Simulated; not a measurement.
# HSnTlCa, a composed functional: a self-consistent calculation at fixed positions

Program: an electronic-structure code (development build), plane waves with its own PAW datasets. The cell is a known structure type with other elements put in, at an estimated volume, with no exact symmetry. It was generated, and needn't be a real material.

## Input

Lengths are in Å, energies in eV and positions fractional. Keys for the starting density, mixing and convergence are left out.

```yaml
crystal:
  lattice:
    - [2.2765285, 3.8903888, -0.05372109]
    - [-2.25906531, 3.88030627, -0.0225308]
    - [-0.03533508, -0.04987364, 5.12796278]
  atoms:
    - { symbol: H, position: [0.669584, 0.667768, 0.964294] }
    - { symbol: Sn, position: [0.345013, 0.318751, 0.446577] }
    - { symbol: Tl, position: [0.656388, 0.68382, 0.624443] }
    - { symbol: Ca, position: [0.018165, 0.990537, 0.996668] }
kpoints:
  mp_grid: { grid: [5, 5, 4], shift: [0.5, 0.5, 0.0] }
magnetization:
  spin_polarized: false
scf:
  occupations: { method: cold, width: 0.0667 }
  lower_state_search: "off"
hamiltonian:
  pseudopotentials: { kind: paw }
  xc:
    exchange: { pbe: { weight: 1.0, kappa: 0.937, mu: 0.2406 } }
    correlation: pbe
basis:
  ecutwfc: 420
```

## Result

- Free energy: -19368.1293 eV per cell, -4842.0323 eV per atom (its zero depends on the PAW datasets)
- Energy extrapolated to zero smearing: -19368.1293 eV per cell
- Valence electrons: 38
- k-points at the start of the run: 51
- Spin: not polarised

Electrons near each atom are the smooth valence density's integral over a sphere (radii in Å: H 0.66, Sn 1.40, Tl 1.40, Ca 1.40). The spheres may overlap, only waves up to 11 Å⁻¹ are summed, and the values aren't ionic charges.

| Atom | Electrons |
|---|---|
| H 1 | 0.68 |
| Sn 2 | 12.39 |
| Tl 3 | 11.64 |
| Ca 4 | 8.36 |

Long-wave Fourier components of the smooth valence density, as its integral over the cell times exp(-iG·r), in electrons:

| h k l | d, Å | Re | Im |
|---|---|---|---|
| 0 0 1 | 5.127 | -9.38 | 3.81 |
| 1 0 0 | 3.924 | -4.23 | -1.02 |
| 0 1 0 | 3.909 | -1.47 | 0.06 |
| 1 1 0 | 3.885 | -3.60 | 0.09 |
| 1 0 -1 | 3.149 | 19.5 | 3.47 |
| 1 1 -1 | 3.126 | 5.40 | -2.21 |
| 0 1 1 | 3.112 | 3.43 | 2.70 |
| 0 1 -1 | 3.106 | 18.0 | 4.27 |
| 1 0 1 | 3.084 | 5.94 | 1.11 |
| 1 1 1 | 3.068 | 18.7 | -4.55 |
| 0 0 2 | 2.563 | 10.9 | -0.93 |
| 1 -1 0 | 2.268 | 15.4 | -0.93 |
| 2 1 0 | 2.253 | 15.4 | -0.96 |
| 1 2 0 | 2.245 | 15.3 | -0.04 |

This state isn't known to be the ground state.
